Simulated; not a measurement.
# Rb2Ag2Se8Sm4, PBE: a self-consistent calculation at fixed positions

Program: an electronic-structure code (development build), plane waves with its own PAW datasets. The cell is a known structure type with other elements put in, then strained and with its atoms displaced. It was generated, and needn't be a real material.

## Input

Lengths are in Å, energies in eV and positions fractional. Keys for the starting density, mixing and convergence are left out.

```yaml
crystal:
  lattice:
    - [4.260166, -0.094745, -0.01264]
    - [2.292105, -6.740832, -0.024031]
    - [0.043626, -0.035747, -14.349118]
  atoms:
    - { symbol: Rb, position: [0.132081, 0.770682, 0.751838] }
    - { symbol: Rb, position: [0.877825, 0.213016, 0.252623] }
    - { symbol: Ag, position: [0.849149, 0.323064, 0.756173] }
    - { symbol: Ag, position: [0.162762, 0.677331, 0.246125] }
    - { symbol: Se, position: [0.478123, 0.14758, 0.738634] }
    - { symbol: Se, position: [0.583205, 0.839079, 0.252449] }
    - { symbol: Se, position: [0.97494, 0.998057, 0.019076] }
    - { symbol: Se, position: [0.954674, 0.962903, 0.505248] }
    - { symbol: Sm, position: [0.366134, 0.279201, 0.935285] }
    - { symbol: Sm, position: [0.611979, 0.713057, 0.439049] }
    - { symbol: Sm, position: [0.642121, 0.71479, 0.052128] }
    - { symbol: Sm, position: [0.332531, 0.298125, 0.555885] }
    - { symbol: Se, position: [0.264389, 0.494708, 0.386111] }
    - { symbol: Se, position: [0.723398, 0.534641, 0.89716] }
    - { symbol: Se, position: [0.72374, 0.567107, 0.625545] }
    - { symbol: Se, position: [0.312291, 0.463677, 0.109594] }
kpoints:
  mp_grid: { grid: [5, 3, 2], shift: [0.0, 0.0, 0.0] }
magnetization:
  spin_polarized: false
scf:
  occupations: { method: fermi_dirac }
  lower_state_search: "off"
hamiltonian:
  pseudopotentials: { kind: paw }
  xc: pbe
basis:
  ecutwfc: 420
```

## Result

- Free energy: -98448.0494 eV per cell, -6153.0031 eV per atom (its zero depends on the PAW datasets)
- Energy extrapolated to zero smearing: -98446.4826 eV per cell
- Valence electrons: 248
- k-points at the start of the run: 16
- Spin: not polarised

Electrons near each atom are the smooth valence density's integral over a sphere (radii in Å: Rb 1.40, Ag 1.40, Se 1.40, Sm 1.40). The spheres may overlap, only waves up to 11 Å⁻¹ are summed, and the values aren't ionic charges.

| Atom | Electrons |
|---|---|
| Rb 1 | 7.53 |
| Rb 2 | 7.50 |
| Ag 3 | 18.42 |
| Ag 4 | 18.52 |
| Se 5 | 15.29 |
| Se 6 | 15.35 |
| Se 7 | 15.07 |
| Se 8 | 15.05 |
| Sm 9 | 13.74 |
| Sm 10 | 13.83 |
| Sm 11 | 13.82 |
| Sm 12 | 13.69 |
| Se 13 | 15.41 |
| Se 14 | 15.37 |
| Se 15 | 15.22 |
| Se 16 | 15.27 |

Long-wave Fourier components of the smooth valence density, as its integral over the cell times exp(-iG·r), in electrons:

| h k l | d, Å | Re | Im |
|---|---|---|---|
| 0 0 1 | 14.349 | 1.39 | -0.41 |
| 0 0 2 | 7.174 | -0.06 | -3.45 |
| 0 1 0 | 6.688 | -36.5 | 10.0 |
| 0 1 1 | 6.074 | 48.8 | -6.99 |
| 0 1 -1 | 6.051 | -51.4 | -5.51 |
| 0 1 2 | 4.904 | 7.04 | -2.15 |
| 0 1 -2 | 4.880 | 5.84 | 9.06 |
| 0 0 3 | 4.783 | 5.57 | -3.57 |
| 1 1 0 | 4.112 | 0.91 | 9.92 |
| 1 0 0 | 4.003 | -12.5 | 8.06 |
| 1 1 1 | 3.960 | 29.2 | -10.4 |
| 1 1 -1 | 3.945 | -20.1 | 0.70 |
| 0 1 3 | 3.900 | -9.80 | 0.59 |
| 0 1 -3 | 3.881 | 6.90 | 4.46 |

This state isn't known to be the ground state.
